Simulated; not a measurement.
# AgCd2Au, LDA: a self-consistent calculation at fixed positions

Program: an electronic-structure code (development build), plane waves with its own PAW datasets. The cell matches entry 2310024 of the Crystallography Open Database, at 1.025 times its volume per atom.

## Input

Lengths are in Å, energies in eV and positions fractional. Keys for the starting density, mixing and convergence are left out.

```yaml
crystal:
  lattice:
    - [0.0, 3.350303, 3.350303]
    - [3.350303, 0.0, 3.350303]
    - [3.350303, 3.350303, 0.0]
  atoms:
    - { symbol: Ag, position: [0.0, 0.0, 0.0] }
    - { symbol: Cd, position: [0.25, 0.25, 0.25] }
    - { symbol: Cd, position: [0.75, 0.75, 0.75] }
    - { symbol: Au, position: [0.5, 0.5, 0.5] }
kpoints:
  mp_grid: { grid: [5, 5, 5], shift: [0.0, 0.0, 0.0] }
magnetization:
  spin_polarized: false
scf:
  occupations: { method: fermi_dirac }
  lower_state_search: "off"
hamiltonian:
  pseudopotentials: { kind: paw }
  xc: lda
basis:
  ecutwfc: 420
```

## Result

- Free energy: -36559.4039 eV per cell, -9139.8510 eV per atom (its zero depends on the PAW datasets)
- Energy extrapolated to zero smearing: -36559.3857 eV per cell
- Valence electrons: 78
- k-points at the start of the run: 10
- Spin: not polarised

Electrons near each atom are the smooth valence density's integral over a sphere (radii in Å: Ag 1.40, Cd 1.40, Au 1.40). The spheres may overlap, only waves up to 11 Å⁻¹ are summed, and the values aren't ionic charges.

| Atom | Electrons |
|---|---|
| Ag 1 | 18.06 |
| Cd 2 | 18.79 |
| Cd 3 | 18.79 |
| Au 4 | 17.83 |

Long-wave Fourier components of the smooth valence density, as the integral over the cell of the density times exp(-iG·r), in electrons:

| h k l | d, Å | Re | Im |
|---|---|---|---|
| 0 1 0 | 3.869 | 0.61 | 0.00 |
| 1 0 0 | 3.869 | 0.61 | 0.00 |
| 0 0 1 | 3.869 | 0.61 | 0.00 |
| 1 1 1 | 3.869 | 0.61 | 0.00 |
| 0 1 1 | 3.350 | -2.41 | 0.00 |
| 1 0 1 | 3.350 | -2.41 | 0.00 |
| 1 1 0 | 3.350 | -2.41 | 0.00 |
| 1 -1 0 | 2.369 | 41.4 | 0.00 |
| 0 1 -1 | 2.369 | 41.4 | 0.00 |
| 1 0 -1 | 2.369 | 41.4 | 0.00 |
| 1 2 1 | 2.369 | 41.4 | 0.00 |
| 2 1 1 | 2.369 | 41.4 | 0.00 |
| 1 1 2 | 2.369 | 41.4 | 0.00 |
| 0 2 1 | 2.020 | 1.32 | 0.00 |

This state isn't known to be the ground state.
